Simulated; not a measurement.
# Si4Ca2, r2SCAN: a self-consistent calculation at fixed positions

Program: an electronic-structure code (development build), plane waves with its own PAW datasets. The cell is a known structure type with other elements put in, then strained and with its atoms displaced. It was generated, and needn't be a real material.

## Input

Lengths are in Å, energies in eV and positions fractional. Keys for the starting density, mixing and convergence are left out.

```yaml
crystal:
  lattice:
    - [0.038694, 3.988983, 0.012098]
    - [4.009164, 0.038694, -0.074134]
    - [2.146085, 1.993904, -6.633513]
  atoms:
    - { symbol: Si, position: [0.462959, 0.401412, 0.161626] }
    - { symbol: Si, position: [0.119869, 0.645105, 0.679293] }
    - { symbol: Si, position: [0.343432, 0.842819, 0.333256] }
    - { symbol: Si, position: [0.573296, 0.573378, 0.839145] }
    - { symbol: Ca, position: [0.994269, 0.975663, 0.00951] }
    - { symbol: Ca, position: [0.748495, 0.31884, 0.465646] }
kpoints:
  mp_grid: { grid: [5, 5, 3], shift: [0.0, 0.0, 0.0] }
magnetization:
  spin_polarized: false
scf:
  occupations: { method: fermi_dirac }
  lower_state_search: "off"
hamiltonian:
  pseudopotentials: { kind: paw }
  xc: r2scan
basis:
  ecutwfc: 500
```

## Result

- Free energy: -6200.6577 eV per cell, -1033.4429 eV per atom (its zero depends on the PAW datasets)
- Energy extrapolated to zero smearing: -6200.6364 eV per cell
- Valence electrons: 36
- k-points at the start of the run: 38
- Spin: not polarised

Electrons near each atom are the smooth valence density's integral over a sphere (radii in Å: Si 1.40, Ca 1.40). The spheres may overlap, only waves up to 11 Å⁻¹ are summed, and the values aren't ionic charges.

| Atom | Electrons |
|---|---|
| Si 1 | 3.94 |
| Si 2 | 3.76 |
| Si 3 | 3.81 |
| Si 4 | 3.88 |
| Ca 5 | 8.68 |
| Ca 6 | 8.68 |

Long-wave Fourier components of the smooth valence density, as the integral over the cell of the density times exp(-iG·r), in electrons:

| h k l | d, Å | Re | Im |
|---|---|---|---|
| 0 0 1 | 6.599 | 0.60 | -2.28 |
| 0 1 1 | 3.874 | 4.88 | 3.62 |
| 1 0 0 | 3.825 | 3.55 | 4.62 |
| 1 0 1 | 3.811 | 5.11 | -2.94 |
| 0 1 0 | 3.795 | 0.58 | -2.36 |
| 0 0 2 | 3.300 | 8.65 | 1.98 |
| 0 1 2 | 3.018 | 5.35 | -5.38 |
| 1 0 -1 | 2.965 | 3.96 | -5.31 |
| 1 0 2 | 2.945 | 3.31 | 4.23 |
| 0 1 -1 | 2.909 | 8.53 | 5.76 |
| 1 1 1 | 2.855 | 0.16 | 1.51 |
| 1 -1 0 | 2.799 | 0.45 | -3.42 |
| 1 1 2 | 2.641 | 11.5 | 0.43 |
| 1 -1 -1 | 2.606 | 11.1 | 0.68 |

This state isn't known to be the ground state.
